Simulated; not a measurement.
# Sc2Al2O2C2, r2SCAN: a self-consistent calculation at fixed positions

Program: an electronic-structure code (development build), plane waves with its own PAW datasets. The cell is strained, with displaced atoms. It was generated, and needn't be a real material.

## Input

Lengths are in Å, energies in eV and positions fractional. Keys for the starting density, mixing and convergence are left out.

```yaml
crystal:
  lattice:
    - [1.604489, 2.764486, 0.023876]
    - [-1.619967, 2.773422, 0.097298]
    - [-0.220938, -1.630532, 10.090821]
  atoms:
    - { symbol: Sc, position: [0.006593, 0.00269, 0.002397] }
    - { symbol: Sc, position: [0.502943, 0.497539, 0.500966] }
    - { symbol: Al, position: [0.741066, 0.743344, 0.215753] }
    - { symbol: Al, position: [0.272661, 0.260244, 0.783866] }
    - { symbol: O, position: [0.201231, 0.196141, 0.599974] }
    - { symbol: O, position: [0.78924, 0.810778, 0.401781] }
    - { symbol: C, position: [0.622151, 0.621859, 0.853679] }
    - { symbol: C, position: [0.384678, 0.385071, 0.14417] }
kpoints:
  mp_grid: { grid: [6, 6, 2], shift: [0.5, 0.5, 0.0] }
magnetization:
  spin_polarized: false
scf:
  occupations: { method: methfessel_paxton, width: 0.069 }
  lower_state_search: "off"
hamiltonian:
  pseudopotentials: { kind: paw }
  xc: r2scan
basis:
  ecutwfc: 500
```

## Result

- Free energy: -7012.3891 eV per cell, -876.5486 eV per atom (its zero depends on the PAW datasets)
- Energy extrapolated to zero smearing: -7012.3891 eV per cell
- Valence electrons: 48
- k-points at the start of the run: 36
- Spin: not polarised

Electrons near each atom are the smooth valence density's integral over a sphere (radii in Å: Sc 1.40, Al 1.40, O 0.95, C 1.06). The spheres may overlap, only waves up to 11 Å⁻¹ are summed, and the values aren't ionic charges.

| Atom | Electrons |
|---|---|
| Sc 1 | 9.90 |
| Sc 2 | 10.05 |
| Al 3 | 3.15 |
| Al 4 | 3.21 |
| O 5 | 5.85 |
| O 6 | 5.84 |
| C 7 | 4.04 |
| C 8 | 4.05 |

Long-wave Fourier components of the smooth valence density, as its integral over the cell times exp(-iG·r), in electrons:

| h k l | d, Å | Re | Im |
|---|---|---|---|
| 0 0 1 | 10.116 | -3.58 | 0.00 |
| 0 0 2 | 5.058 | 16.1 | -0.43 |
| 0 0 3 | 3.372 | -3.47 | -0.35 |
| 0 1 0 | 2.793 | -0.43 | -0.18 |
| 1 0 0 | 2.764 | -1.13 | 0.01 |
| 1 1 -1 | 2.745 | -0.81 | -0.06 |
| 1 1 0 | 2.743 | 4.50 | -0.40 |
| 1 0 -1 | 2.742 | 4.73 | -0.45 |
| 0 1 -1 | 2.714 | 4.29 | 0.23 |
| 0 1 1 | 2.671 | 9.64 | -0.12 |
| 1 0 1 | 2.595 | 10.0 | -0.33 |
| 1 1 -2 | 2.564 | 9.66 | 0.15 |
| 1 1 1 | 2.560 | 11.5 | -0.45 |
| 1 0 -2 | 2.544 | 11.5 | 0.19 |

This state isn't known to be the ground state.
